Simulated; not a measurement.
# Na4O8Ge2Co2, r2SCAN: a self-consistent calculation at fixed positions

Program: an electronic-structure code (development build), plane waves with its own PAW datasets. The cell is a crystal's, with a point defect. It was generated, and needn't be a real material.

## Input

Lengths are in Å, energies in eV and positions fractional. Keys for the starting density, mixing and convergence are left out.

```yaml
crystal:
  lattice:
    - [5.195581, 0.010136, -0.016466]
    - [0.01266, 7.145917, 0.027337]
    - [-0.017326, 0.021348, 5.524114]
  atoms:
    - { symbol: Na, position: [0.492458, 0.232879, 0.307089] }
    - { symbol: Na, position: [0.967723, 0.749322, 0.673] }
    - { symbol: O, position: [0.903459, 0.236563, 0.367252] }
    - { symbol: O, position: [0.38825, 0.716741, 0.644169] }
    - { symbol: O, position: [0.414354, 0.579647, 0.14292] }
    - { symbol: O, position: [0.908187, 0.06517, 0.875501] }
    - { symbol: O, position: [0.376794, 0.968509, 0.19186] }
    - { symbol: Ge, position: [0.850734, 0.453152, 0.792866] }
    - { symbol: Na, position: [0.013153, 0.527941, 0.188143] }
    - { symbol: Na, position: [0.413925, 0.005153, 0.834872] }
    - { symbol: Co, position: [0.005904, 0.98264, 0.22732] }
    - { symbol: Co, position: [0.481682, 0.505588, 0.764395] }
    - { symbol: O, position: [0.822177, 0.793684, 0.283823] }
    - { symbol: O, position: [0.323338, 0.265573, 0.688314] }
    - { symbol: O, position: [0.013865, 0.24295, 0.686976] }
    - { symbol: Ge, position: [0.498979, 0.738173, 0.309137] }
kpoints:
  mp_grid: { grid: [4, 3, 3], shift: [0.5, 0.0, 0.0] }
magnetization:
  spin_polarized: false
scf:
  occupations: { method: fermi_dirac, width: 0.0156 }
  lower_state_search: "off"
hamiltonian:
  pseudopotentials: { kind: paw }
  xc: r2scan
basis:
  ecutwfc: 500
```

## Result

- Free energy: -29358.5228 eV per cell, -1834.9077 eV per atom (its zero depends on the PAW datasets)
- Energy extrapolated to zero smearing: -29358.5181 eV per cell
- Valence electrons: 146
- k-points at the start of the run: 18
- Spin: not polarised

Electrons near each atom are the smooth valence density's integral over a sphere (radii in Å: Na 1.40, O 0.95, Ge 1.40, Co 1.39). The spheres may overlap, only waves up to 11 Å⁻¹ are summed, and the values aren't ionic charges.

| Atom | Electrons |
|---|---|
| Na 1 | 8.56 |
| Na 2 | 8.62 |
| O 3 | 5.49 |
| O 4 | 5.78 |
| O 5 | 5.98 |
| O 6 | 5.47 |
| O 7 | 5.76 |
| Ge 8 | 13.87 |
| Na 9 | 8.64 |
| Na 10 | 8.73 |
| Co 11 | 17.32 |
| Co 12 | 17.73 |
| O 13 | 5.93 |
| O 14 | 5.57 |
| O 15 | 5.54 |
| Ge 16 | 15.39 |

Long-wave Fourier components of the smooth valence density, as the integral over the cell of the density times exp(-iG·r), in electrons:

| h k l | d, Å | Re | Im |
|---|---|---|---|
| 0 1 0 | 7.146 | -5.96 | 8.10 |
| 0 0 1 | 5.524 | -0.02 | -0.98 |
| 1 0 0 | 5.196 | -2.43 | -0.54 |
| 0 1 1 | 4.387 | 14.7 | -28.0 |
| 0 1 -1 | 4.354 | -11.8 | 25.0 |
| 1 1 0 | 4.210 | 15.7 | -15.9 |
| 1 -1 0 | 4.195 | 13.9 | 1.93 |
| 1 0 -1 | 3.796 | 2.29 | 5.90 |
| 1 0 1 | 3.773 | 2.18 | -6.91 |
| 0 2 0 | 3.573 | 12.8 | -3.87 |
| 1 -1 -1 | 3.356 | -11.8 | -2.09 |
| 1 1 -1 | 3.349 | -4.81 | -1.01 |
| 1 1 1 | 3.347 | 5.82 | -2.48 |
| 1 -1 1 | 3.325 | 4.62 | -5.36 |

This state isn't known to be the ground state. Spin polarisation was switched off, and a magnetic state may lie much lower.
